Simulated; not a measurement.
# Li4Se8Ga4, a composed functional: a self-consistent calculation at fixed positions

Program: an electronic-structure code (development build), plane waves with its own PAW datasets. The cell is strained, with displaced atoms. It was generated, and needn't be a real material.

## Input

Lengths are in Å, energies in eV and positions fractional. Keys for the starting density, mixing and convergence are left out.

```yaml
crystal:
  lattice:
    - [6.892737, -0.048247, 0.02074]
    - [-0.058168, 8.217622, 0.030926]
    - [0.019839, 0.024535, 6.591358]
  atoms:
    - { symbol: Li, position: [0.416146, 0.881227, 0.126333] }
    - { symbol: Li, position: [0.593101, 0.112531, 0.61956] }
    - { symbol: Li, position: [0.091537, 0.378441, 0.626617] }
    - { symbol: Li, position: [0.918426, 0.627272, 0.122019] }
    - { symbol: Se, position: [0.909803, 0.632197, 0.50494] }
    - { symbol: Se, position: [0.092855, 0.370904, 0.017397] }
    - { symbol: Se, position: [0.589605, 0.139733, 0.99666] }
    - { symbol: Se, position: [0.409314, 0.869098, 0.514878] }
    - { symbol: Se, position: [0.066654, 0.878434, 0.998327] }
    - { symbol: Se, position: [0.941834, 0.125947, 0.484777] }
    - { symbol: Se, position: [0.436735, 0.38001, 0.48411] }
    - { symbol: Se, position: [0.565302, 0.621475, 0.992318] }
    - { symbol: Ga, position: [0.080028, 0.881029, 0.624681] }
    - { symbol: Ga, position: [0.931241, 0.126892, 0.123836] }
    - { symbol: Ga, position: [0.421158, 0.376198, 0.125229] }
    - { symbol: Ga, position: [0.576236, 0.628614, 0.628569] }
kpoints:
  mp_grid: { grid: [3, 3, 3], shift: [0.5, 0.5, 0.0] }
magnetization:
  spin_polarized: false
scf:
  occupations: { method: fermi_dirac, width: 0.0403 }
  lower_state_search: "off"
hamiltonian:
  pseudopotentials: { kind: paw }
  xc: { exchange: { rpbe: 0.63, b88: 0.37 }, correlation: lyp }
basis:
  ecutwfc: 420
```

## Result

- Free energy: -59812.8126 eV per cell, -3738.3008 eV per atom (its zero depends on the PAW datasets)
- Energy extrapolated to zero smearing: -59812.8126 eV per cell
- Valence electrons: 192
- k-points at the start of the run: 14
- Spin: not polarised

Electrons near each atom are the smooth valence density's integral over a sphere (radii in Å: Li 1.40, Se 1.40, Ga 1.40). The spheres may overlap, only waves up to 11 Å⁻¹ are summed, and the values aren't ionic charges.

| Atom | Electrons |
|---|---|
| Li 1 | 2.76 |
| Li 2 | 2.81 |
| Li 3 | 2.77 |
| Li 4 | 2.84 |
| Se 5 | 15.11 |
| Se 6 | 15.17 |
| Se 7 | 15.12 |
| Se 8 | 15.17 |
| Se 9 | 15.13 |
| Se 10 | 15.16 |
| Se 11 | 15.14 |
| Se 12 | 15.15 |
| Ga 13 | 12.09 |
| Ga 14 | 12.14 |
| Ga 15 | 12.20 |
| Ga 16 | 12.12 |

Long-wave Fourier components of the smooth valence density, as the integral over the cell of the density times exp(-iG·r), in electrons:

| h k l | d, Å | Re | Im |
|---|---|---|---|
| 0 1 0 | 8.217 | -0.53 | -0.58 |
| 1 0 0 | 6.892 | 0.20 | -1.76 |
| 0 0 1 | 6.591 | 0.30 | -1.28 |
| 1 -1 0 | 5.318 | 28.2 | -0.39 |
| 1 1 0 | 5.244 | 27.2 | -1.64 |
| 0 1 1 | 5.160 | -23.2 | -18.2 |
| 0 1 -1 | 5.123 | 21.3 | -21.8 |
| 1 0 1 | 4.778 | -1.38 | -3.03 |
| 1 0 -1 | 4.749 | 0.98 | 2.85 |
| 1 -1 -1 | 4.139 | -8.74 | 12.8 |
| 1 -1 1 | 4.138 | 9.48 | 8.06 |
| 1 1 1 | 4.123 | 10.1 | 12.0 |
| 0 2 0 | 4.108 | -2.62 | 0.21 |
| 1 1 -1 | 4.085 | -8.71 | 12.7 |

This state isn't known to be the ground state.
